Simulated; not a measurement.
# Cs2Ni2Br6, PBE0: a self-consistent calculation at fixed positions

Program: an electronic-structure code (development build), plane waves with its own PAW datasets. The cell is a known structure type with other elements put in, at an estimated volume. It was generated, and needn't be a real material.

## Input

Lengths are in Å, energies in eV and positions fractional. Keys for the starting density, mixing and convergence are left out.

```yaml
crystal:
  lattice:
    - [7.433334, 0.0, 0.0]
    - [-3.716667, 6.437458, 0.0]
    - [0.0, 0.0, 6.161447]
  atoms:
    - { symbol: Cs, position: [0.3333, 0.6667, 0.75] }
    - { symbol: Cs, position: [0.6666, 0.3333, 0.25] }
    - { symbol: Ni, position: [0.0, 0.0, 0.0] }
    - { symbol: Ni, position: [0.0, 0.0, 0.5] }
    - { symbol: Br, position: [0.15346, 0.30692, 0.25] }
    - { symbol: Br, position: [0.84654, 0.15346, 0.75] }
    - { symbol: Br, position: [0.69308, 0.84654, 0.25] }
    - { symbol: Br, position: [0.84654, 0.69308, 0.75] }
    - { symbol: Br, position: [0.15346, 0.84654, 0.25] }
    - { symbol: Br, position: [0.30692, 0.15346, 0.75] }
kpoints:
  mp_grid: { grid: [2, 2, 2], shift: [0, 0, 0] }
magnetization:
  spin_polarized: false
scf:
  occupations: { method: fermi_dirac }
hamiltonian:
  pseudopotentials: { kind: paw }
  xc: pbe0
basis:
  ecutwfc: 420
```

## Result

The hybrid ran on the mesh above. Its free energy and density were then corrected to a 3×3×3 mesh, by adding the change that a PBE run showed between the two meshes.

- Free energy: -39743.5832 eV per cell, -3974.3583 eV per atom (its zero depends on the PAW datasets)
- Valence electrons: 96
- k-points at the start of the run: 6
- Spin: not polarised

Electrons near each atom are the smooth valence density's integral over a sphere (radii in Å: Cs 1.40, Ni 1.38, Br 1.40). The spheres may overlap, only waves up to 11 Å⁻¹ are summed, and the values aren't ionic charges.

| Atom | Electrons |
|---|---|
| Cs 1 | 6.66 |
| Cs 2 | 6.66 |
| Ni 3 | 17.44 |
| Ni 4 | 17.44 |
| Br 5 | 6.12 |
| Br 6 | 6.16 |
| Br 7 | 6.16 |
| Br 8 | 6.12 |
| Br 9 | 6.16 |
| Br 10 | 6.16 |

Long-wave Fourier components of the smooth valence density, as its integral over the cell times exp(-iG·r), in electrons:

| h k l | d, Å | Re | Im |
|---|---|---|---|
| 0 1 0 | 6.438 | 35.9 | 0.00 |
| 1 0 0 | 6.438 | 35.8 | 0.00 |
| 1 -1 0 | 6.438 | 35.8 | 0.00 |
| 0 1 1 | 4.451 | -2.27 | 0.00 |
| 0 1 -1 | 4.451 | 2.27 | 0.00 |
| 1 0 1 | 4.451 | 2.47 | 0.00 |
| 1 0 -1 | 4.451 | -2.47 | 0.00 |
| 1 -1 1 | 4.451 | -2.47 | 0.00 |
| 1 -1 -1 | 4.451 | 2.47 | 0.00 |
| 1 1 0 | 3.717 | 30.4 | 0.00 |
| 1 -2 0 | 3.717 | 30.4 | 0.00 |
| 2 -1 0 | 3.717 | 30.2 | 0.01 |
| 0 2 0 | 3.219 | 15.1 | 0.00 |
| 2 0 0 | 3.219 | 15.1 | 0.00 |

This state isn't known to be the ground state.
